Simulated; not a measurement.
# Li8Cl8, a composed functional: a self-consistent calculation at fixed positions

Program: an electronic-structure code (development build), plane waves with its own PAW datasets. The cell is disordered. It was generated, and needn't be a real material.

## Input

Lengths are in Å, energies in eV and positions fractional. Keys for the starting density, mixing and convergence are left out.

```yaml
crystal:
  lattice:
    - [7.731661, -0.798366, -0.242382]
    - [1.442068, 6.775224, 0.654944]
    - [1.388614, 1.365258, 6.886888]
  atoms:
    - { symbol: Li, position: [0.200994, 0.911084, 0.054693] }
    - { symbol: Li, position: [0.943061, 0.280637, 0.536443] }
    - { symbol: Li, position: [0.874181, 0.678048, 0.21355] }
    - { symbol: Li, position: [0.595994, 0.512112, 0.553389] }
    - { symbol: Li, position: [0.251365, 0.335613, 0.711382] }
    - { symbol: Li, position: [0.720876, 0.548187, 0.915215] }
    - { symbol: Li, position: [0.663872, 0.230064, 0.303416] }
    - { symbol: Li, position: [0.02961, 0.305398, 0.102347] }
    - { symbol: Cl, position: [0.396462, 0.260065, 0.068929] }
    - { symbol: Cl, position: [0.969584, 0.931043, 0.413973] }
    - { symbol: Cl, position: [0.283727, 0.995238, 0.564349] }
    - { symbol: Cl, position: [0.714218, 0.10521, 0.886134] }
    - { symbol: Cl, position: [0.364319, 0.645898, 0.840887] }
    - { symbol: Cl, position: [0.499788, 0.889248, 0.280369] }
    - { symbol: Cl, position: [0.613928, 0.88877, 0.624307] }
    - { symbol: Cl, position: [0.388574, 0.544651, 0.247419] }
kpoints:
  mp_grid: { grid: [3, 3, 3], shift: [0.5, 0.0, 0.0] }
magnetization:
  spin_polarized: false
scf:
  occupations: { method: fermi_dirac }
  lower_state_search: "off"
hamiltonian:
  pseudopotentials: { kind: paw }
  xc: { exchange: { pbe: 0.72, rpw86: 0.28 }, correlation: pbe }
basis:
  ecutwfc: 420
```

## Result

- Free energy: -10319.6576 eV per cell, -644.9786 eV per atom (its zero depends on the PAW datasets)
- Energy extrapolated to zero smearing: -10319.5313 eV per cell
- Valence electrons: 80
- k-points at the start of the run: 14
- Spin: not polarised

Electrons near each atom are the smooth valence density's integral over a sphere (radii in Å: Li 1.40, Cl 1.28). The spheres may overlap, only waves up to 11 Å⁻¹ are summed, and the values aren't ionic charges.

| Atom | Electrons |
|---|---|
| Li 1 | 2.24 |
| Li 2 | 2.35 |
| Li 3 | 2.35 |
| Li 4 | 2.34 |
| Li 5 | 2.28 |
| Li 6 | 2.31 |
| Li 7 | 2.37 |
| Li 8 | 2.37 |
| Cl 9 | 6.14 |
| Cl 10 | 6.14 |
| Cl 11 | 6.13 |
| Cl 12 | 6.11 |
| Cl 13 | 6.15 |
| Cl 14 | 6.15 |
| Cl 15 | 6.18 |
| Cl 16 | 6.17 |

Long-wave Fourier components of the smooth valence density, as its integral over the cell times exp(-iG·r), in electrons:

| h k l | d, Å | Re | Im |
|---|---|---|---|
| 1 0 0 | 7.682 | -18.2 | -3.78 |
| 0 0 1 | 6.742 | -2.13 | -4.23 |
| 0 1 0 | 6.588 | 9.97 | 2.47 |
| 0 1 1 | 5.658 | -10.2 | -5.62 |
| 1 0 1 | 5.390 | -6.38 | -2.89 |
| 1 1 0 | 5.160 | 3.83 | -0.16 |
| 1 1 1 | 4.925 | 4.16 | 7.89 |
| 1 -1 0 | 4.855 | 1.69 | 8.55 |
| 1 0 -1 | 4.796 | -2.11 | -0.75 |
| 1 -1 -1 | 4.258 | 2.27 | 3.29 |
| 0 1 -1 | 4.122 | -9.91 | -7.57 |
| 2 0 0 | 3.841 | -0.17 | 8.03 |
| 1 -1 1 | 3.684 | -6.97 | -2.54 |
| 1 1 -1 | 3.583 | -0.93 | 7.31 |

This state isn't known to be the ground state.
